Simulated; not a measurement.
# Ge4As2, PBE: a self-consistent calculation at fixed positions

Program: an electronic-structure code (development build), plane waves with its own PAW datasets. The cell is a known structure type with other elements put in, at an estimated volume. It was generated, and needn't be a real material.

## Input

Lengths are in Å, energies in eV and positions fractional. Keys for the starting density, mixing and convergence are left out.

```yaml
crystal:
  lattice:
    - [0.0, 4.035763, 0.0]
    - [4.035763, 0.0, 0.0]
    - [2.017882, 2.017882, -6.793502]
  atoms:
    - { symbol: Ge, position: [0.41, 0.41, 0.18] }
    - { symbol: Ge, position: [0.16, 0.66, 0.68] }
    - { symbol: Ge, position: [0.34, 0.84, 0.32] }
    - { symbol: Ge, position: [0.59, 0.59, 0.82] }
    - { symbol: As, position: [0.0, 0.0, 0.0] }
    - { symbol: As, position: [0.75, 0.25, 0.5] }
kpoints:
  mp_grid: { grid: [5, 5, 3], shift: [0.0, 0.0, 0.0] }
magnetization:
  spin_polarized: false
scf:
  occupations: { method: fermi_dirac, width: 0.1124 }
  lower_state_search: "off"
hamiltonian:
  pseudopotentials: { kind: paw }
  xc: pbe
basis:
  ecutwfc: 420
```

## Result

- Free energy: -26887.6279 eV per cell, -4481.2713 eV per atom (its zero depends on the PAW datasets)
- Energy extrapolated to zero smearing: -26887.5682 eV per cell
- Valence electrons: 86
- k-points at the start of the run: 24
- Spin: not polarised

Electrons near each atom are the smooth valence density's integral over a sphere (radii in Å: Ge 1.40, As 1.40). The spheres may overlap, only waves up to 11 Å⁻¹ are summed, and the values aren't ionic charges.

| Atom | Electrons |
|---|---|
| Ge 1 | 13.19 |
| Ge 2 | 13.19 |
| Ge 3 | 13.19 |
| Ge 4 | 13.19 |
| As 5 | 13.84 |
| As 6 | 13.84 |

Long-wave Fourier components of the smooth valence density, as its integral over the cell times exp(-iG·r), in electrons:

| h k l | d, Å | Re | Im |
|---|---|---|---|
| 0 1 0 | 3.869 | -6.89 | 6.89 |
| 0 1 1 | 3.869 | -6.89 | -6.89 |
| 1 0 0 | 3.869 | -6.89 | -6.89 |
| 1 0 1 | 3.869 | -6.89 | 6.89 |
| 0 0 2 | 3.397 | -4.65 | 0.00 |
| 0 1 2 | 3.013 | 12.5 | -12.5 |
| 0 1 -1 | 3.013 | 12.5 | 12.5 |
| 1 0 2 | 3.013 | 12.5 | 12.5 |
| 1 0 -1 | 3.013 | 12.5 | -12.5 |
| 1 1 0 | 2.631 | 33.4 | 0.00 |
| 1 -1 1 | 2.631 | 33.4 | 0.00 |
| 1 -1 -1 | 2.631 | 33.4 | 0.00 |
| 1 1 2 | 2.631 | 33.4 | 0.00 |
| 0 1 -2 | 2.254 | 23.2 | -23.2 |

This state isn't known to be the ground state.
